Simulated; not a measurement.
# Cr4Si2O8, PBE +U: a self-consistent calculation at fixed positions

Program: an electronic-structure code (development build), plane waves with its own PAW datasets. The cell matches entry 9006276 of the Crystallography Open Database, at 1.040 times its volume per atom.

## Input

Lengths are in Å, energies in eV and positions fractional. Keys for the starting density, mixing and convergence are left out.

```yaml
crystal:
  lattice:
    - [0.0, 5.65808101, 4.85969837]
    - [2.88856459, 0.0, 4.85969837]
    - [2.88856459, 5.65808101, 0.0]
  symmetry: { detect: false, time_reversal: true }
  atoms:
    - { symbol: Cr, position: [0.4816, 0.4816, 0.7684], spin: 3.0 }
    - { symbol: Cr, position: [0.7684, 0.7684, 0.4816], spin: 3.0 }
    - { symbol: Cr, position: [0.5184, 0.5184, 0.2316], spin: 3.0 }
    - { symbol: Cr, position: [0.2316, 0.2316, 0.5184], spin: 3.0 }
    - { symbol: Si, position: [0.125, 0.125, 0.125] }
    - { symbol: Si, position: [0.875, 0.875, 0.875] }
    - { symbol: O, position: [0.3229, 0.1401, 0.7747] }
    - { symbol: O, position: [0.1401, 0.3229, 0.2623] }
    - { symbol: O, position: [0.2623, 0.7747, 0.1401] }
    - { symbol: O, position: [0.7747, 0.2623, 0.3229] }
    - { symbol: O, position: [0.6771, 0.8599, 0.2253] }
    - { symbol: O, position: [0.8599, 0.6771, 0.7377] }
    - { symbol: O, position: [0.7377, 0.2253, 0.8599] }
    - { symbol: O, position: [0.2253, 0.7377, 0.6771] }
kpoints:
  mp_grid: { grid: [4, 4, 4], shift: [0.0, 0.5, 0.5] }
magnetization:
  spin_polarized: true
scf:
  occupations: { method: fermi_dirac }
  lower_state_search: standard
hamiltonian:
  pseudopotentials: { kind: paw }
  xc: pbe
  hubbard:
    projectors: all-electron-ortho-atomic
    sites: [{ species: Cr, l: d, u_eff: 5.26 }]
basis:
  ecutwfc: 420
```

## Result

- Free energy: -19322.4947 eV per cell, -1380.1782 eV per atom (its zero depends on the PAW datasets)
- Energy extrapolated to zero smearing: -19322.4947 eV per cell
- Valence electrons: 112
- k-points at the start of the run: 32
- Spin: collinear
- Total spin moment of the cell: about 0.0 μB

Electrons near each atom are the smooth valence density's integral over a sphere (radii in Å: Cr 1.40, Si 1.40, O 0.95). The spheres may overlap, only waves up to 11 Å⁻¹ are summed, and the values aren't ionic charges. The spin moments are the program's own, from other spheres that don't overlap.

| Atom | Electrons | Spin moment, μB |
|---|---|---|
| Cr 1 | 13.24 | 3.08 |
| Cr 2 | 13.24 | -3.08 |
| Cr 3 | 13.24 | 3.08 |
| Cr 4 | 13.24 | -3.08 |
| Si 5 | 6.77 | 0.00 |
| Si 6 | 6.77 | 0.00 |
| O 7 | 5.84 | 0.04 |
| O 8 | 5.84 | 0.04 |
| O 9 | 5.84 | -0.04 |
| O 10 | 5.84 | -0.04 |
| O 11 | 5.84 | 0.04 |
| O 12 | 5.84 | 0.04 |
| O 13 | 5.84 | -0.04 |
| O 14 | 5.84 | -0.04 |

Long-wave Fourier components of the smooth valence density, as its integral over the cell times exp(-iG·r), in electrons:

| h k l | d, Å | Re | Im |
|---|---|---|---|
| 0 0 1 | 4.548 | -14.1 | 0.00 |
| 0 1 0 | 4.548 | -14.1 | 0.00 |
| 1 0 0 | 4.548 | -14.1 | 0.00 |
| 1 1 1 | 4.548 | 14.1 | 0.00 |
| 0 1 -1 | 3.687 | -1.13 | 0.00 |
| 2 1 1 | 3.687 | 1.13 | 0.00 |
| 1 0 2 | 3.004 | 0.04 | 0.00 |
| 1 -1 1 | 3.004 | -0.04 | 0.00 |
| 2 0 1 | 3.004 | 0.04 | 0.00 |
| 2 1 2 | 3.004 | 0.04 | 0.00 |
| 2 0 2 | 2.829 | -25.9 | 0.00 |
| 1 1 -1 | 2.742 | 27.6 | 0.00 |
| 1 2 0 | 2.742 | -27.6 | 0.00 |
| 2 1 0 | 2.742 | -27.6 | 0.00 |

This state isn't known to be the ground state.
